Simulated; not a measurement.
# O6B2Y2, r2SCAN: a self-consistent calculation at fixed positions

Program: an electronic-structure code (development build), plane waves with its own PAW datasets. The cell is a known structure type with other elements put in, then strained and with its atoms displaced. It was generated, and needn't be a real material.

## Input

Lengths are in Å, energies in eV and positions fractional. Keys for the starting density, mixing and convergence are left out.

```yaml
crystal:
  lattice:
    - [2.142433, 3.64657, -0.137397]
    - [-2.061796, 3.600014, -0.118275]
    - [-0.039923, -0.308179, 8.631882]
  atoms:
    - { symbol: O, position: [0.147529, 0.143879, 0.250312] }
    - { symbol: O, position: [0.845864, 0.295041, 0.747358] }
    - { symbol: O, position: [0.693119, 0.16533, 0.250864] }
    - { symbol: O, position: [0.846303, 0.854869, 0.755364] }
    - { symbol: O, position: [0.162964, 0.695608, 0.249298] }
    - { symbol: O, position: [0.302606, 0.846101, 0.749829] }
    - { symbol: B, position: [0.327114, 0.334533, 0.239259] }
    - { symbol: B, position: [0.669433, 0.677209, 0.755623] }
    - { symbol: "Y", position: [0.028052, 0.986439, 0.004612] }
    - { symbol: "Y", position: [0.977138, 0.025168, 0.501293] }
kpoints:
  mp_grid: { grid: [5, 5, 2], shift: [0.0, 0.5, 0.0] }
magnetization:
  spin_polarized: false
scf:
  occupations: { method: fermi_dirac, width: 0.0139 }
  lower_state_search: "off"
hamiltonian:
  pseudopotentials: { kind: paw }
  xc: r2scan
basis:
  ecutwfc: 500
```

## Result

- Free energy: -11440.8235 eV per cell, -1144.0824 eV per atom (its zero depends on the PAW datasets)
- Energy extrapolated to zero smearing: -11440.8204 eV per cell
- Valence electrons: 64
- k-points at the start of the run: 26
- Spin: not polarised

Electrons near each atom are the smooth valence density's integral over a sphere (radii in Å: O 0.95, B 1.15, Y 1.40). The spheres may overlap, only waves up to 11 Å⁻¹ are summed, and the values aren't ionic charges.

| Atom | Electrons |
|---|---|
| O 1 | 5.92 |
| O 2 | 5.88 |
| O 3 | 5.92 |
| O 4 | 5.99 |
| O 5 | 5.97 |
| O 6 | 5.91 |
| B 7 | 6.02 |
| B 8 | 5.98 |
| Y 9 | 8.77 |
| Y 10 | 8.73 |

Long-wave Fourier components of the smooth valence density, as the integral over the cell of the density times exp(-iG·r), in electrons:

| h k l | d, Å | Re | Im |
|---|---|---|---|
| 0 0 1 | 8.615 | 0.35 | -0.21 |
| 0 0 2 | 4.308 | -21.6 | -0.46 |
| 1 0 0 | 3.669 | 18.9 | -0.31 |
| 1 1 0 | 3.616 | 20.3 | -0.75 |
| 0 1 0 | 3.600 | 19.3 | -0.62 |
| 1 0 -1 | 3.429 | 9.39 | -1.96 |
| 1 1 -1 | 3.422 | -8.55 | 0.42 |
| 0 1 -1 | 3.356 | 9.12 | 1.14 |
| 1 0 1 | 3.325 | -9.19 | -1.83 |
| 0 1 1 | 3.289 | -8.80 | 2.11 |
| 1 1 1 | 3.253 | 7.80 | -0.72 |
| 0 0 3 | 2.872 | -0.52 | -0.28 |
| 1 1 -2 | 2.871 | 3.09 | 0.10 |
| 1 0 -2 | 2.854 | 4.55 | 0.22 |

This state isn't known to be the ground state.
